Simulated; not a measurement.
# Au4P6Fe2, a composed functional: a self-consistent calculation at fixed positions

Program: an electronic-structure code (development build), plane waves with its own PAW datasets. The cell is a known structure type with other elements put in, at an estimated volume. It was generated, and needn't be a real material.

## Input

Lengths are in Å, energies in eV and positions fractional. Keys for the starting density, mixing and convergence are left out.

```yaml
crystal:
  lattice:
    - [3.65707412, 4.11483124, 0.0]
    - [3.65707412, -4.11483124, 0.0]
    - [1.21987023, 0.0, -6.71249023]
  atoms:
    - { symbol: Au, position: [0.147, 0.853, 0.0] }
    - { symbol: Au, position: [0.853, 0.147, 0.5] }
    - { symbol: Au, position: [0.651, 0.357, 0.92] }
    - { symbol: Au, position: [0.357, 0.651, 0.42] }
    - { symbol: P, position: [0.168, 0.092, 0.685] }
    - { symbol: P, position: [0.092, 0.168, 0.185] }
    - { symbol: P, position: [0.042, 0.458, 0.995] }
    - { symbol: P, position: [0.458, 0.042, 0.495] }
    - { symbol: P, position: [0.418, 0.338, 0.21] }
    - { symbol: P, position: [0.338, 0.418, 0.71] }
    - { symbol: Fe, position: [0.623, 0.875, 0.93] }
    - { symbol: Fe, position: [0.875, 0.623, 0.43] }
kpoints:
  mp_grid: { grid: [4, 4, 3], shift: [0.5, 0.5, 0.5] }
magnetization:
  spin_polarized: false
scf:
  occupations: { method: fermi_dirac }
  lower_state_search: "off"
hamiltonian:
  pseudopotentials: { kind: paw }
  xc: { exchange: { b88: 0.77, slater: 0.23 }, correlation: pbesol }
basis:
  ecutwfc: 420
```

## Result

- Free energy: -65871.6996 eV per cell, -5489.3083 eV per atom (its zero depends on the PAW datasets)
- Energy extrapolated to zero smearing: -65871.3516 eV per cell
- Valence electrons: 138
- k-points at the start of the run: 16
- Spin: not polarised

Electrons near each atom are the smooth valence density's integral over a sphere (radii in Å: Au 1.40, P 1.39, Fe 1.40). The spheres may overlap, only waves up to 11 Å⁻¹ are summed, and the values aren't ionic charges.

| Atom | Electrons |
|---|---|
| Au 1 | 18.29 |
| Au 2 | 18.29 |
| Au 3 | 18.24 |
| Au 4 | 18.24 |
| P 5 | 5.62 |
| P 6 | 5.62 |
| P 7 | 5.42 |
| P 8 | 5.42 |
| P 9 | 5.33 |
| P 10 | 5.33 |
| Fe 11 | 15.17 |
| Fe 12 | 15.17 |

Long-wave Fourier components of the smooth valence density, as its integral over the cell times exp(-iG·r), in electrons:

| h k l | d, Å | Re | Im |
|---|---|---|---|
| 0 1 0 | 5.417 | -0.36 | 8.58 |
| 1 0 0 | 5.417 | -0.36 | 8.58 |
| 0 1 1 | 4.524 | 20.3 | 10.1 |
| 1 0 1 | 4.524 | -20.3 | -10.1 |
| 1 -1 0 | 4.115 | -11.1 | 0.00 |
| 0 1 -1 | 3.963 | 1.74 | -5.08 |
| 1 0 -1 | 3.963 | -1.74 | 5.08 |
| 1 1 0 | 3.598 | 23.4 | -1.66 |
| 1 -1 1 | 3.508 | 1.42 | -22.5 |
| 1 -1 -1 | 3.508 | -1.42 | -22.5 |
| 0 0 2 | 3.356 | 52.2 | 35.2 |
| 0 1 2 | 3.042 | -8.68 | 0.83 |
| 1 0 2 | 3.042 | -8.68 | 0.83 |
| 0 2 0 | 2.709 | -9.09 | 0.23 |

This state isn't known to be the ground state.
